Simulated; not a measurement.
# Br6C2H2, r2SCAN: a self-consistent calculation at fixed positions

Program: an electronic-structure code (development build), plane waves with its own PAW datasets. The cell matches entry 1504397 of the Crystallography Open Database, at 0.974 times its volume per atom.

## Input

Lengths are in Å, energies in eV and positions fractional. Keys for the starting density, mixing and convergence are left out.

```yaml
crystal:
  lattice:
    - [6.256158, 0.0, 0.0]
    - [-3.128079, 5.417996, 0.0]
    - [0.0, 0.0, 7.087848]
  atoms:
    - { symbol: Br, position: [0.69166, 0.63432, 0.0] }
    - { symbol: Br, position: [0.05734, 0.69166, 0.5] }
    - { symbol: Br, position: [0.36568, 0.05734, 0.0] }
    - { symbol: Br, position: [0.30834, 0.36568, 0.5] }
    - { symbol: Br, position: [0.94266, 0.30834, 0.0] }
    - { symbol: Br, position: [0.63432, 0.94266, 0.5] }
    - { symbol: C, position: [0.6667, 0.3333, 0.08] }
    - { symbol: C, position: [0.3334, 0.6667, 0.58] }
    - { symbol: H, position: [0.6667, 0.3333, 0.231] }
    - { symbol: H, position: [0.3334, 0.6667, 0.731] }
kpoints:
  mp_grid: { grid: [4, 4, 3], shift: [0.0, 0.0, 0.5] }
magnetization:
  spin_polarized: false
scf:
  occupations: { method: fermi_dirac }
  lower_state_search: "off"
hamiltonian:
  pseudopotentials: { kind: paw }
  xc: r2scan
basis:
  ecutwfc: 500
```

## Result

- Free energy: -17291.9169 eV per cell, -1729.1917 eV per atom (its zero depends on the PAW datasets)
- Energy extrapolated to zero smearing: -17291.9169 eV per cell
- Valence electrons: 52
- k-points at the start of the run: 26
- Spin: not polarised

Electrons near each atom are the smooth valence density's integral over a sphere (radii in Å: Br 1.40, C 1.06, H 0.66). The spheres may overlap, only waves up to 11 Å⁻¹ are summed, and the values aren't ionic charges.

| Atom | Electrons |
|---|---|
| Br 1 | 6.23 |
| Br 2 | 6.23 |
| Br 3 | 6.23 |
| Br 4 | 6.23 |
| Br 5 | 6.23 |
| Br 6 | 6.23 |
| C 7 | 4.18 |
| C 8 | 4.18 |
| H 9 | 0.90 |
| H 10 | 0.90 |

Long-wave Fourier components of the smooth valence density, as its integral over the cell times exp(-iG·r), in electrons:

| h k l | d, Å | Re | Im |
|---|---|---|---|
| 0 1 0 | 5.418 | -5.00 | 0.00 |
| 1 0 0 | 5.418 | -5.00 | 0.00 |
| 1 -1 0 | 5.418 | -5.00 | 0.00 |
| 0 1 1 | 4.304 | -3.64 | -9.40 |
| 0 1 -1 | 4.304 | 3.64 | -9.40 |
| 1 0 1 | 4.304 | 3.65 | 9.40 |
| 1 0 -1 | 4.304 | -3.64 | 9.40 |
| 1 -1 1 | 4.304 | -3.65 | -9.40 |
| 1 -1 -1 | 4.304 | 3.64 | -9.40 |
| 0 0 2 | 3.544 | 22.9 | -4.98 |
| 1 1 0 | 3.128 | -2.42 | 0.00 |
| 1 -2 0 | 3.128 | -2.42 | 0.00 |
| 2 -1 0 | 3.128 | -2.42 | 0.00 |
| 0 1 2 | 2.966 | -1.06 | 1.92 |

This state isn't known to be the ground state.
